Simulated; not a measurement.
# GaSe, RPBE with spin-orbit coupling: a self-consistent calculation at fixed positions

Program: an electronic-structure code (development build), plane waves with its own PAW datasets. The cell is a known structure type with other elements put in, at an estimated volume. It was generated, and needn't be a real material.

## Input

Lengths are in Å, energies in eV and positions fractional. Keys for the starting density, mixing and convergence are left out.

```yaml
crystal:
  lattice:
    - [0.0, 2.752047, 2.752047]
    - [2.752047, 0.0, 2.752047]
    - [2.752047, 2.752047, 0.0]
  atoms:
    - { symbol: Ga, position: [0.0, 0.0, 0.0] }
    - { symbol: Se, position: [0.5, 0.5, 0.5] }
kpoints:
  mp_grid: { grid: [6, 6, 6], shift: [0.0, 0.0, 0.0] }
magnetization:
  noncollinear: true
  spin_orbit: true
scf:
  occupations: { method: fermi_dirac, width: 0.0449 }
hamiltonian:
  pseudopotentials: { kind: paw_fr }
  xc: rpbe
basis:
  ecutwfc: 420
```

## Result

- Free energy: -9264.5708 eV per cell, -4632.2854 eV per atom (its zero depends on the PAW datasets)
- Energy extrapolated to zero smearing: -9264.5626 eV per cell
- Valence electrons: 29
- k-points at the start of the run: 16
- Spin: spinor wavefunctions, with every site's spin moment under 0.01 μB

Electrons near each atom are the smooth valence density's integral over a sphere (radii in Å: Ga 1.40, Se 1.40). The spheres may overlap, only waves up to 11 Å⁻¹ are summed, and the values aren't ionic charges.

| Atom | Electrons |
|---|---|
| Ga 1 | 11.78 |
| Se 2 | 15.00 |

Long-wave Fourier components of the smooth valence density, as its integral over the cell times exp(-iG·r), in electrons:

| h k l | d, Å | Re | Im |
|---|---|---|---|
| 0 0 1 | 3.178 | -1.98 | 0.00 |
| 0 1 0 | 3.178 | -1.98 | 0.00 |
| 1 0 0 | 3.178 | -1.98 | 0.00 |
| 1 1 1 | 3.178 | -1.98 | 0.00 |
| 0 1 1 | 2.752 | 18.9 | 0.00 |
| 1 0 1 | 2.752 | 18.9 | 0.00 |
| 1 1 0 | 2.752 | 18.9 | 0.00 |
| 1 2 1 | 1.946 | 14.3 | 0.00 |
| 2 1 1 | 1.946 | 14.3 | 0.00 |
| 0 1 -1 | 1.946 | 14.3 | 0.00 |
| 1 0 -1 | 1.946 | 14.3 | 0.00 |
| 1 1 2 | 1.946 | 14.3 | 0.00 |
| 1 -1 0 | 1.946 | 14.3 | 0.00 |
| 0 1 2 | 1.659 | -0.38 | 0.00 |

This state isn't known to be the ground state.
